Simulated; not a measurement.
# SnTl2As2S6, PBE: a self-consistent calculation at fixed positions

Program: an electronic-structure code (development build), plane waves with its own PAW datasets. The cell is strained, with displaced atoms. It was generated, and needn't be a real material.

## Input

Lengths are in Å, energies in eV and positions fractional. Keys for the starting density, mixing and convergence are left out.

```yaml
crystal:
  lattice:
    - [6.803839, -0.151708, -0.053011]
    - [-3.533303, 6.143752, -0.037762]
    - [-0.056852, -0.079586, 7.357523]
  atoms:
    - { symbol: Sn, position: [0.004885, 0.985784, 0.999525] }
    - { symbol: Tl, position: [0.344664, 0.684058, 0.389111] }
    - { symbol: Tl, position: [0.656085, 0.330293, 0.639372] }
    - { symbol: As, position: [0.335556, 0.679094, 0.935672] }
    - { symbol: As, position: [0.629409, 0.2899, 0.052699] }
    - { symbol: S, position: [0.207859, 0.329008, 0.754346] }
    - { symbol: S, position: [0.668192, 0.872841, 0.779631] }
    - { symbol: S, position: [0.115342, 0.79254, 0.776109] }
    - { symbol: S, position: [0.774599, 0.659335, 0.226534] }
    - { symbol: S, position: [0.317225, 0.143353, 0.228877] }
    - { symbol: S, position: [0.884039, 0.216408, 0.223013] }
kpoints:
  mp_grid: { grid: [3, 3, 3], shift: [0.5, 0.0, 0.0] }
magnetization:
  spin_polarized: false
scf:
  occupations: { method: fermi_dirac }
  lower_state_search: "off"
hamiltonian:
  pseudopotentials: { kind: paw }
  xc: pbe
basis:
  ecutwfc: 420
```

## Result

- Free energy: -44039.5773 eV per cell, -4003.5979 eV per atom (its zero depends on the PAW datasets)
- Energy extrapolated to zero smearing: -44039.5759 eV per cell
- Valence electrons: 106
- k-points at the start of the run: 14
- Spin: not polarised

Electrons near each atom are the smooth valence density's integral over a sphere (radii in Å: Sn 1.40, Tl 1.40, As 1.40, S 1.32). The spheres may overlap, only waves up to 11 Å⁻¹ are summed, and the values aren't ionic charges.

| Atom | Electrons |
|---|---|
| Sn 1 | 12.21 |
| Tl 2 | 11.10 |
| Tl 3 | 11.13 |
| As 4 | 13.90 |
| As 5 | 13.89 |
| S 6 | 5.13 |
| S 7 | 5.29 |
| S 8 | 5.28 |
| S 9 | 5.13 |
| S 10 | 5.33 |
| S 11 | 5.18 |

Long-wave Fourier components of the smooth valence density, as the integral over the cell of the density times exp(-iG·r), in electrons:

| h k l | d, Å | Re | Im |
|---|---|---|---|
| 0 0 1 | 7.356 | 26.3 | 2.40 |
| 0 1 0 | 6.062 | -3.03 | 0.01 |
| 1 -1 0 | 6.045 | -7.06 | -1.65 |
| 1 0 0 | 5.821 | -11.0 | -2.08 |
| 0 1 -1 | 4.729 | 12.9 | 0.40 |
| 1 -1 -1 | 4.678 | 7.02 | -1.33 |
| 1 -1 1 | 4.662 | 3.70 | -3.74 |
| 0 1 1 | 4.629 | 6.48 | -2.30 |
| 1 0 -1 | 4.620 | 2.85 | 0.33 |
| 1 0 1 | 4.511 | 7.03 | -0.17 |
| 0 0 2 | 3.678 | 5.82 | 0.71 |
| 1 -2 0 | 3.543 | 39.3 | -1.67 |
| 1 1 0 | 3.409 | 37.3 | 3.38 |
| 2 -1 0 | 3.399 | 38.2 | 1.17 |

This state isn't known to be the ground state.
